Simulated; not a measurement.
# Au2Ni2S4, r2SCAN: a self-consistent calculation at fixed positions

Program: an electronic-structure code (development build), plane waves with its own PAW datasets. The cell is a known structure type with other elements put in, at an estimated volume. It was generated, and needn't be a real material.

## Input

Lengths are in Å, energies in eV and positions fractional. Keys for the starting density, mixing and convergence are left out.

```yaml
crystal:
  lattice:
    - [0.0, 5.58641168, 0.0]
    - [5.58641168, 0.0, 0.0]
    - [2.79320584, 2.79320584, -4.99012577]
  atoms:
    - { symbol: Au, position: [0.0, 0.0, 0.0] }
    - { symbol: Au, position: [0.75, 0.25, 0.5] }
    - { symbol: Ni, position: [0.5, 0.5, 0.0] }
    - { symbol: Ni, position: [0.25, 0.75, 0.5] }
    - { symbol: S, position: [0.375, 0.405, 0.75] }
    - { symbol: S, position: [0.595, 0.125, 0.25] }
    - { symbol: S, position: [0.875, 0.845, 0.75] }
    - { symbol: S, position: [0.155, 0.625, 0.25] }
kpoints:
  mp_grid: { grid: [4, 4, 4], shift: [0.0, 0.0, 0.5] }
magnetization:
  spin_polarized: false
scf:
  occupations: { method: gaussian, width: 0.2219 }
  lower_state_search: "off"
hamiltonian:
  pseudopotentials: { kind: paw }
  xc: r2scan
basis:
  ecutwfc: 500
```

## Result

- Free energy: -41641.5970 eV per cell, -5205.1996 eV per atom (its zero depends on the PAW datasets)
- Energy extrapolated to zero smearing: -41641.5153 eV per cell
- Valence electrons: 98
- k-points at the start of the run: 11
- Spin: not polarised

Electrons near each atom are the smooth valence density's integral over a sphere (radii in Å: Au 1.40, Ni 1.38, S 1.32). The spheres may overlap, only waves up to 11 Å⁻¹ are summed, and the values aren't ionic charges.

| Atom | Electrons |
|---|---|
| Au 1 | 17.92 |
| Au 2 | 17.92 |
| Ni 3 | 17.82 |
| Ni 4 | 17.82 |
| S 5 | 5.44 |
| S 6 | 5.44 |
| S 7 | 5.44 |
| S 8 | 5.44 |

Long-wave Fourier components of the smooth valence density, as its integral over the cell times exp(-iG·r), in electrons:

| h k l | d, Å | Re | Im |
|---|---|---|---|
| 0 1 0 | 4.875 | -1.54 | 1.54 |
| 0 1 1 | 4.875 | -1.54 | -1.54 |
| 1 0 0 | 4.875 | -1.54 | -1.54 |
| 1 0 1 | 4.875 | -1.54 | 1.54 |
| 1 1 0 | 3.097 | 51.5 | 10.6 |
| 1 1 2 | 3.097 | 51.5 | -10.6 |
| 1 -1 1 | 3.097 | 51.5 | 10.6 |
| 1 -1 -1 | 3.097 | 51.5 | -10.6 |
| 0 1 2 | 2.858 | -1.42 | 1.42 |
| 0 1 -1 | 2.858 | -1.42 | -1.42 |
| 1 0 2 | 2.858 | -1.42 | -1.42 |
| 1 0 -1 | 2.858 | -1.42 | 1.42 |
| 0 2 1 | 2.793 | 39.4 | 0.00 |
| 2 0 1 | 2.793 | 39.4 | 0.00 |

This state isn't known to be the ground state.
